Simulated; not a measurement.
# AgBr, CAM-B3LYP: a self-consistent calculation at fixed positions

Program: an electronic-structure code (development build), plane waves with its own PAW datasets. The cell is a known structure type with other elements put in, then strained and with its atoms displaced. It was generated, and needn't be a real material.

## Input

Lengths are in Å, energies in eV and positions fractional. Keys for the starting density, mixing and convergence are left out.

```yaml
crystal:
  lattice:
    - [3.853499, 0.020616, -0.047082]
    - [0.020616, 3.788519, 2.2e-05]
    - [-0.047082, 2.2e-05, 3.84407]
  atoms:
    - { symbol: Ag, position: [0.02167, 0.004079, 0.984876] }
    - { symbol: Br, position: [0.470791, 0.485089, 0.539712] }
kpoints:
  mp_grid: { grid: [3, 3, 3], shift: [0, 0, 0] }
magnetization:
  spin_polarized: false
scf:
  occupations: { method: fermi_dirac }
hamiltonian:
  pseudopotentials: { kind: paw }
  xc: cam_b3lyp
basis:
  ecutwfc: 420
```

## Result

The hybrid ran on the mesh above. Its free energy and density were then corrected to a 5×5×5 mesh, by adding the change that a BLYP run showed between the two meshes.

- Free energy: -10407.0301 eV per cell, -5203.5151 eV per atom (its zero depends on the PAW datasets)
- Valence electrons: 26
- k-points at the start of the run: 14
- Spin: not polarised

Electrons near each atom are the smooth valence density's integral over a sphere (radii in Å: Ag 1.40, Br 1.40). The spheres may overlap, only waves up to 11 Å⁻¹ are summed, and the values aren't ionic charges.

| Atom | Electrons |
|---|---|
| Ag 1 | 17.68 |
| Br 2 | 6.05 |

Long-wave Fourier components of the smooth valence density, as its integral over the cell times exp(-iG·r), in electrons:

| h k l | d, Å | Re | Im |
|---|---|---|---|
| 1 0 0 | 3.853 | 10.4 | -2.76 |
| 0 0 1 | 3.843 | 10.5 | 2.43 |
| 0 1 0 | 3.788 | 10.4 | -0.76 |
| 1 0 -1 | 2.755 | 13.8 | -1.73 |
| 1 1 0 | 2.716 | 13.8 | -1.27 |
| 0 1 1 | 2.698 | 13.9 | 0.46 |
| 0 1 -1 | 2.698 | 13.8 | -0.65 |
| 1 0 1 | 2.688 | 13.9 | -0.63 |
| 1 -1 0 | 2.687 | 13.8 | -1.09 |
| 1 1 -1 | 2.236 | 8.39 | -3.11 |
| 1 -1 -1 | 2.220 | 8.37 | -2.38 |
| 1 1 1 | 2.200 | 8.43 | -0.67 |
| 1 -1 1 | 2.184 | 8.41 | 0.03 |
| 2 0 0 | 1.926 | 8.32 | -1.96 |

This state isn't known to be the ground state.
